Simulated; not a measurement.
# Mo2Co6, PBE: a self-consistent calculation at fixed positions

Program: an electronic-structure code (development build), plane waves with its own PAW datasets. The cell is strained, with displaced atoms. It was generated, and needn't be a real material.

## Input

Lengths are in Å, energies in eV and positions fractional. Keys for the starting density, mixing and convergence are left out.

```yaml
crystal:
  lattice:
    - [5.176933, 0.001663, -0.013988]
    - [-2.587027, 4.635058, 0.056315]
    - [-0.011226, 0.045704, 4.18895]
  atoms:
    - { symbol: Mo, position: [0.367733, 0.688918, 0.309577] }
    - { symbol: Mo, position: [0.708163, 0.344057, 0.714413] }
    - { symbol: Co, position: [0.833068, 0.643176, 0.254368] }
    - { symbol: Co, position: [0.203291, 0.847592, 0.693135] }
    - { symbol: Co, position: [0.31108, 0.157888, 0.192311] }
    - { symbol: Co, position: [0.136026, 0.294923, 0.728898] }
    - { symbol: Co, position: [0.78472, 0.120791, 0.264803] }
    - { symbol: Co, position: [0.691992, 0.860432, 0.757645] }
kpoints:
  mp_grid: { grid: [4, 4, 4], shift: [0.0, 0.5, 0.0] }
magnetization:
  spin_polarized: false
scf:
  occupations: { method: fermi_dirac }
  lower_state_search: "off"
hamiltonian:
  pseudopotentials: { kind: paw }
  xc: pbe
basis:
  ecutwfc: 420
```

## Result

- Free energy: -40667.2719 eV per cell, -5083.4090 eV per atom (its zero depends on the PAW datasets)
- Energy extrapolated to zero smearing: -40667.1134 eV per cell
- Valence electrons: 130
- k-points at the start of the run: 32
- Spin: not polarised

Electrons near each atom are the smooth valence density's integral over a sphere (radii in Å: Mo 1.40, Co 1.39). The spheres may overlap, only waves up to 11 Å⁻¹ are summed, and the values aren't ionic charges.

| Atom | Electrons |
|---|---|
| Mo 1 | 12.99 |
| Mo 2 | 12.85 |
| Co 3 | 17.00 |
| Co 4 | 17.15 |
| Co 5 | 16.84 |
| Co 6 | 17.01 |
| Co 7 | 17.27 |
| Co 8 | 17.11 |

Long-wave Fourier components of the smooth valence density, as its integral over the cell times exp(-iG·r), in electrons:

| h k l | d, Å | Re | Im |
|---|---|---|---|
| 0 1 0 | 4.635 | 13.6 | -0.69 |
| 1 0 0 | 4.521 | 3.85 | 4.46 |
| 1 -1 0 | 4.519 | 0.89 | 2.03 |
| 0 0 1 | 4.188 | -8.86 | 0.40 |
| 0 1 1 | 3.141 | -0.67 | -4.00 |
| 1 -1 -1 | 3.095 | 18.4 | -1.92 |
| 1 0 1 | 3.081 | 6.33 | 6.48 |
| 0 1 -1 | 3.075 | 5.18 | -8.22 |
| 1 0 -1 | 3.064 | -11.0 | -4.65 |
| 1 -1 1 | 3.049 | -3.17 | -4.21 |
| 1 1 0 | 2.654 | -11.5 | -6.80 |
| 1 -2 0 | 2.652 | -9.02 | 12.6 |
| 2 -1 0 | 2.588 | -9.63 | -5.08 |
| 0 2 0 | 2.317 | -26.9 | -3.30 |

This state isn't known to be the ground state.
